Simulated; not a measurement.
# ErSb3, PBE: a self-consistent calculation at fixed positions

Program: an electronic-structure code (development build), plane waves with its own PAW datasets. The cell is a known structure type with other elements put in, at an estimated volume. It was generated, and needn't be a real material.

## Input

Lengths are in Å, energies in eV and positions fractional. Keys for the starting density, mixing and convergence are left out.

```yaml
crystal:
  lattice:
    - [4.741991, 0.0, 0.0]
    - [0.0, 4.741991, 0.0]
    - [0.0, 0.0, 4.741991]
  atoms:
    - { symbol: Er, position: [0.0, 0.0, 0.0] }
    - { symbol: Sb, position: [0.0, 0.5, 0.5] }
    - { symbol: Sb, position: [0.5, 0.0, 0.5] }
    - { symbol: Sb, position: [0.5, 0.5, 0.0] }
kpoints:
  mp_grid: { grid: [4, 4, 4], shift: [0.0, 0.0, 0.0] }
magnetization:
  spin_polarized: false
scf:
  occupations: { method: fermi_dirac }
  lower_state_search: "off"
hamiltonian:
  pseudopotentials: { kind: paw }
  xc: pbe
basis:
  ecutwfc: 420
```

## Result

- Free energy: -31541.4449 eV per cell, -7885.3612 eV per atom (its zero depends on the PAW datasets)
- Energy extrapolated to zero smearing: -31541.1717 eV per cell
- Valence electrons: 67
- k-points at the start of the run: 10
- Spin: not polarised

Electrons near each atom are the smooth valence density's integral over a sphere (radii in Å: Er 1.40, Sb 1.40). The spheres may overlap, only waves up to 11 Å⁻¹ are summed, and the values aren't ionic charges.

| Atom | Electrons |
|---|---|
| Er 1 | 19.99 |
| Sb 2 | 13.04 |
| Sb 3 | 13.04 |
| Sb 4 | 13.04 |

Long-wave Fourier components of the smooth valence density, as its integral over the cell times exp(-iG·r), in electrons:

| h k l | d, Å | Re | Im |
|---|---|---|---|
| 0 0 1 | 4.742 | 6.33 | 0.00 |
| 0 1 0 | 4.742 | 6.33 | 0.00 |
| 1 0 0 | 4.742 | 6.33 | 0.00 |
| 0 1 1 | 3.353 | 5.82 | 0.00 |
| 0 1 -1 | 3.353 | 5.82 | 0.00 |
| 1 0 1 | 3.353 | 5.82 | 0.00 |
| 1 0 -1 | 3.353 | 5.82 | 0.00 |
| 1 1 0 | 3.353 | 5.82 | 0.00 |
| 1 -1 0 | 3.353 | 5.82 | 0.00 |
| 1 1 1 | 2.738 | 38.2 | 0.00 |
| 1 1 -1 | 2.738 | 38.2 | 0.00 |
| 1 -1 1 | 2.738 | 38.2 | 0.00 |
| 1 -1 -1 | 2.738 | 38.2 | 0.00 |
| 0 0 2 | 2.371 | 33.4 | 0.00 |

This state isn't known to be the ground state.
